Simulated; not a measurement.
# K2La2Ti2O8, a composed functional: a self-consistent calculation at fixed positions

Program: an electronic-structure code (development build), plane waves with its own PAW datasets. The cell matches entry 2229871 of the Crystallography Open Database, at 1.015 times its volume per atom.

## Input

Lengths are in Å, energies in eV and positions fractional. Keys for the starting density, mixing and convergence are left out.

```yaml
crystal:
  lattice:
    - [3.860356, 0.0, 0.0]
    - [0.0, 3.860356, 0.0]
    - [0.0, 0.0, 13.535438]
  atoms:
    - { symbol: K, position: [0.25, 0.25, 0.595] }
    - { symbol: K, position: [0.75, 0.75, 0.405] }
    - { symbol: La, position: [0.25, 0.25, 0.89446] }
    - { symbol: La, position: [0.75, 0.75, 0.10554] }
    - { symbol: Ti, position: [0.75, 0.75, 0.74203] }
    - { symbol: Ti, position: [0.25, 0.25, 0.25797] }
    - { symbol: O, position: [0.75, 0.25, 0.7723] }
    - { symbol: O, position: [0.25, 0.75, 0.7723] }
    - { symbol: O, position: [0.25, 0.75, 0.2277] }
    - { symbol: O, position: [0.75, 0.25, 0.2277] }
    - { symbol: O, position: [0.25, 0.25, 0.3897] }
    - { symbol: O, position: [0.75, 0.75, 0.6103] }
    - { symbol: O, position: [0.25, 0.25, 0.0681] }
    - { symbol: O, position: [0.75, 0.75, 0.9319] }
kpoints:
  mp_grid: { grid: [5, 5, 2], shift: [0.5, 0.5, 0.5] }
magnetization:
  spin_polarized: false
scf:
  occupations: { method: fermi_dirac }
  lower_state_search: "off"
hamiltonian:
  pseudopotentials: { kind: paw }
  xc: { exchange: b88, correlation: lyp }
basis:
  ecutwfc: 420
```

## Result

- Free energy: -25215.2080 eV per cell, -1801.0863 eV per atom (its zero depends on the PAW datasets)
- Energy extrapolated to zero smearing: -25215.2080 eV per cell
- Valence electrons: 112
- k-points at the start of the run: 6
- Spin: not polarised

Electrons near each atom are the smooth valence density's integral over a sphere (radii in Å: K 1.40, La 1.40, Ti 1.40, O 0.95). The spheres may overlap, only waves up to 11 Å⁻¹ are summed, and the values aren't ionic charges.

| Atom | Electrons |
|---|---|
| K 1 | 7.89 |
| K 2 | 7.89 |
| La 3 | 8.23 |
| La 4 | 8.23 |
| Ti 5 | 12.03 |
| Ti 6 | 12.03 |
| O 7 | 5.77 |
| O 8 | 5.77 |
| O 9 | 5.77 |
| O 10 | 5.77 |
| O 11 | 5.68 |
| O 12 | 5.68 |
| O 13 | 5.64 |
| O 14 | 5.64 |

Long-wave Fourier components of the smooth valence density, as its integral over the cell times exp(-iG·r), in electrons:

| h k l | d, Å | Re | Im |
|---|---|---|---|
| 0 0 1 | 13.535 | 5.81 | 0.00 |
| 0 0 2 | 6.768 | -23.4 | 0.00 |
| 0 0 3 | 4.512 | -0.14 | 0.00 |
| 0 1 1 | 3.712 | -13.8 | 0.00 |
| 0 1 -1 | 3.712 | 13.8 | 0.00 |
| 1 0 1 | 3.712 | -13.8 | 0.00 |
| 1 0 -1 | 3.712 | 13.8 | 0.00 |
| 0 0 4 | 3.384 | 4.46 | 0.00 |
| 0 1 2 | 3.353 | 2.78 | 0.00 |
| 0 1 -2 | 3.353 | -2.78 | 0.00 |
| 1 0 2 | 3.353 | 2.78 | 0.00 |
| 1 0 -2 | 3.353 | -2.78 | 0.00 |
| 0 1 3 | 2.933 | 14.3 | 0.00 |
| 0 1 -3 | 2.933 | -14.3 | 0.00 |

This state isn't known to be the ground state.
